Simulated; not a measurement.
# AuCrS2, r2SCAN +U: a self-consistent calculation at fixed positions

Program: an electronic-structure code (development build), plane waves with its own PAW datasets. The cell is strained, with displaced atoms. It was generated, and needn't be a real material.

## Input

Lengths are in Å, energies in eV and positions fractional. Keys for the starting density, mixing and convergence are left out.

```yaml
crystal:
  lattice:
    - [1.802113, 3.085257, -0.089907]
    - [-1.78061, 3.072842, -0.099448]
    - [-1.768175, 0.795534, 7.115453]
  atoms:
    - { symbol: Au, position: [0.805035, 0.345079, 0.49393] }
    - { symbol: Cr, position: [0.328365, 0.325049, 0.012359] }
    - { symbol: S, position: [0.968313, 0.095695, 0.825986] }
    - { symbol: S, position: [0.700309, 0.556319, 0.175916] }
kpoints:
  mp_grid: { grid: [6, 6, 3], shift: [0.5, 0.0, 0.0] }
magnetization:
  spin_polarized: false
scf:
  occupations: { method: fermi_dirac }
  lower_state_search: "off"
hamiltonian:
  pseudopotentials: { kind: paw }
  xc: r2scan
  hubbard:
    projectors: all-electron-ortho-atomic
    sites: [{ species: Cr, l: d, u_eff: 2.56 }]
basis:
  ecutwfc: 500
```

## Result

- Free energy: -18356.0221 eV per cell, -4589.0055 eV per atom (its zero depends on the PAW datasets)
- Energy extrapolated to zero smearing: -18355.9839 eV per cell
- Valence electrons: 45
- k-points at the start of the run: 54
- Spin: not polarised

Electrons near each atom are the smooth valence density's integral over a sphere (radii in Å: Au 1.40, Cr 1.40, S 1.32). The spheres may overlap, only waves up to 11 Å⁻¹ are summed, and the values aren't ionic charges.

| Atom | Electrons |
|---|---|
| Au 1 | 17.87 |
| Cr 2 | 13.43 |
| S 3 | 5.46 |
| S 4 | 5.61 |

Eigenvalues of the Hubbard occupation matrices (for one spin):

- Cr 2 3d: 0.12 0.26 0.39 0.70 0.95

Long-wave Fourier components of the smooth valence density, as its integral over the cell times exp(-iG·r), in electrons:

| h k l | d, Å | Re | Im |
|---|---|---|---|
| 0 0 1 | 7.141 | 0.16 | -1.67 |
| 0 0 2 | 3.571 | 19.6 | -0.49 |
| 1 1 0 | 3.070 | 3.94 | -5.59 |
| 1 0 0 | 3.062 | 1.36 | 5.93 |
| 0 1 1 | 3.039 | 3.37 | 5.86 |
| 1 0 -1 | 3.004 | -9.11 | -21.0 |
| 0 1 0 | 2.994 | -11.1 | -18.5 |
| 1 1 1 | 2.908 | -12.0 | 17.4 |
| 1 1 -1 | 2.741 | -9.43 | 12.5 |
| 1 0 1 | 2.656 | -5.70 | -13.6 |
| 0 1 2 | 2.633 | -8.43 | -12.7 |
| 0 1 -1 | 2.548 | 1.18 | -2.72 |
| 1 0 -2 | 2.547 | -0.47 | -1.98 |
| 1 1 2 | 2.428 | 1.06 | 2.54 |

A later search on this cell and these settings reached a state 7.0 meV per atom lower, so the state above isn't the ground state.
